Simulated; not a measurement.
# ClP2Mn2, r2SCAN: a self-consistent calculation at fixed positions

Program: an electronic-structure code (development build), plane waves with its own PAW datasets. The cell is a known structure type with other elements put in, at an estimated volume. It was generated, and needn't be a real material.

## Input

Lengths are in Å, energies in eV and positions fractional. Keys for the starting density, mixing and convergence are left out.

```yaml
crystal:
  lattice:
    - [2.025506, 3.508277, 0.0]
    - [-2.025506, 3.508277, 0.0]
    - [0.0, 0.0, 6.877824]
  atoms:
    - { symbol: Cl, position: [0.0, 0.0, 0.0] }
    - { symbol: P, position: [0.3333, 0.3334, 0.26] }
    - { symbol: P, position: [0.6667, 0.6666, 0.74] }
    - { symbol: Mn, position: [0.3333, 0.3334, 0.62] }
    - { symbol: Mn, position: [0.6667, 0.6666, 0.38] }
kpoints:
  mp_grid: { grid: [5, 5, 3], shift: [0.0, 0.0, 0.5] }
magnetization:
  spin_polarized: false
scf:
  occupations: { method: methfessel_paxton, width: 0.0729 }
  lower_state_search: "off"
hamiltonian:
  pseudopotentials: { kind: paw }
  xc: r2scan
basis:
  ecutwfc: 500
```

## Result

- Free energy: -10406.0690 eV per cell, -2081.2138 eV per atom (its zero depends on the PAW datasets)
- Energy extrapolated to zero smearing: -10406.0674 eV per cell
- Valence electrons: 47
- k-points at the start of the run: 24
- Spin: not polarised

Electrons near each atom are the smooth valence density's integral over a sphere (radii in Å: Cl 1.28, P 1.39, Mn 1.40). The spheres may overlap, only waves up to 11 Å⁻¹ are summed, and the values aren't ionic charges.

| Atom | Electrons |
|---|---|
| Cl 1 | 6.11 |
| P 2 | 4.37 |
| P 3 | 4.37 |
| Mn 4 | 14.30 |
| Mn 5 | 14.30 |

Long-wave Fourier components of the smooth valence density, as its integral over the cell times exp(-iG·r), in electrons:

| h k l | d, Å | Re | Im |
|---|---|---|---|
| 0 0 1 | 6.878 | -14.5 | 0.00 |
| 0 1 0 | 3.508 | -9.37 | 0.00 |
| 1 0 0 | 3.508 | -9.35 | 0.00 |
| 1 1 0 | 3.508 | -9.35 | 0.00 |
| 0 0 2 | 3.439 | 1.28 | 0.00 |
| 0 1 1 | 3.125 | 20.9 | 0.00 |
| 0 1 -1 | 3.125 | 2.37 | 0.00 |
| 1 0 1 | 3.125 | 20.9 | 0.00 |
| 1 0 -1 | 3.125 | 2.36 | 0.00 |
| 1 1 1 | 3.125 | 2.36 | 0.00 |
| 1 1 -1 | 3.125 | 20.9 | 0.00 |
| 0 1 2 | 2.456 | -12.4 | 0.00 |
| 0 1 -2 | 2.456 | 18.0 | 0.00 |
| 1 0 2 | 2.456 | -12.4 | 0.00 |

This state isn't known to be the ground state.
